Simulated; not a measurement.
# Ni2F6, PBEsol: a self-consistent calculation at fixed positions

Program: an electronic-structure code (development build), plane waves with its own PAW datasets. The cell is a known structure type with other elements put in, at an estimated volume. It was generated, and needn't be a real material.

## Input

Lengths are in Å, energies in eV and positions fractional. Keys for the starting density, mixing and convergence are left out.

```yaml
crystal:
  lattice:
    - [3.79779801, 0.0, 0.0]
    - [0.0, 3.79779801, 0.0]
    - [0.0, 0.0, 7.59559602]
  atoms:
    - { symbol: Ni, position: [0.0, 0.0, 0.0], spin: 1.57 }
    - { symbol: Ni, position: [0.0, 0.0, 0.5], spin: 1.57 }
    - { symbol: F, position: [0.5, 0.0, 0.0], spin: 1.57 }
    - { symbol: F, position: [0.5, 0.0, 0.5], spin: 1.57 }
    - { symbol: F, position: [0.0, 0.5, 0.0], spin: 1.57 }
    - { symbol: F, position: [0.0, 0.5, 0.5], spin: 1.57 }
    - { symbol: F, position: [0.0, 0.0, 0.25], spin: 1.57 }
    - { symbol: F, position: [0.0, 0.0, 0.75], spin: 1.57 }
kpoints:
  mp_grid: { grid: [5, 5, 3], shift: [0.5, 0.5, 0.0] }
magnetization:
  spin_polarized: true
scf:
  occupations: { method: fermi_dirac, width: 0.0137 }
hamiltonian:
  pseudopotentials: { kind: paw }
  xc: pbesol
basis:
  ecutwfc: 420
```

## Result

- Free energy: -16407.4271 eV per cell, -2050.9284 eV per atom (its zero depends on the PAW datasets)
- Energy extrapolated to zero smearing: -16407.4233 eV per cell
- Valence electrons: 78
- k-points at the start of the run: 12
- Spin: collinear
- Total spin moment of the cell: about 2.5 μB

Electrons near each atom are the smooth valence density's integral over a sphere (radii in Å: Ni 1.38, F 0.96). The spheres may overlap, only waves up to 11 Å⁻¹ are summed, and the values aren't ionic charges. The spin moments are the program's own, from other spheres that don't overlap.

| Atom | Electrons | Spin moment, μB |
|---|---|---|
| Ni 1 | 18.23 | 0.99 |
| Ni 2 | 18.23 | 0.99 |
| F 3 | 6.66 | 0.05 |
| F 4 | 6.66 | 0.05 |
| F 5 | 6.66 | 0.05 |
| F 6 | 6.66 | 0.05 |
| F 7 | 6.66 | 0.07 |
| F 8 | 6.66 | 0.07 |

Long-wave Fourier components of the smooth valence density, as the integral over the cell of the density times exp(-iG·r), in electrons:

| h k l | d, Å | Re | Im |
|---|---|---|---|
| 0 0 2 | 3.798 | 40.9 | 0.00 |
| 0 1 0 | 3.798 | 40.9 | 0.00 |
| 1 0 0 | 3.798 | 40.9 | 0.00 |
| 0 1 2 | 2.685 | 14.9 | 0.00 |
| 0 1 -2 | 2.685 | 14.9 | 0.00 |
| 1 0 2 | 2.685 | 14.9 | 0.00 |
| 1 0 -2 | 2.685 | 14.9 | 0.00 |
| 1 1 0 | 2.685 | 14.9 | 0.00 |
| 1 -1 0 | 2.685 | 14.9 | 0.00 |
| 1 1 2 | 2.193 | -3.64 | 0.00 |
| 1 1 -2 | 2.193 | -3.64 | 0.00 |
| 1 -1 2 | 2.193 | -3.64 | 0.00 |
| 1 -1 -2 | 2.193 | -3.64 | 0.00 |
| 0 0 4 | 1.899 | 42.3 | 0.00 |

This state isn't known to be the ground state.
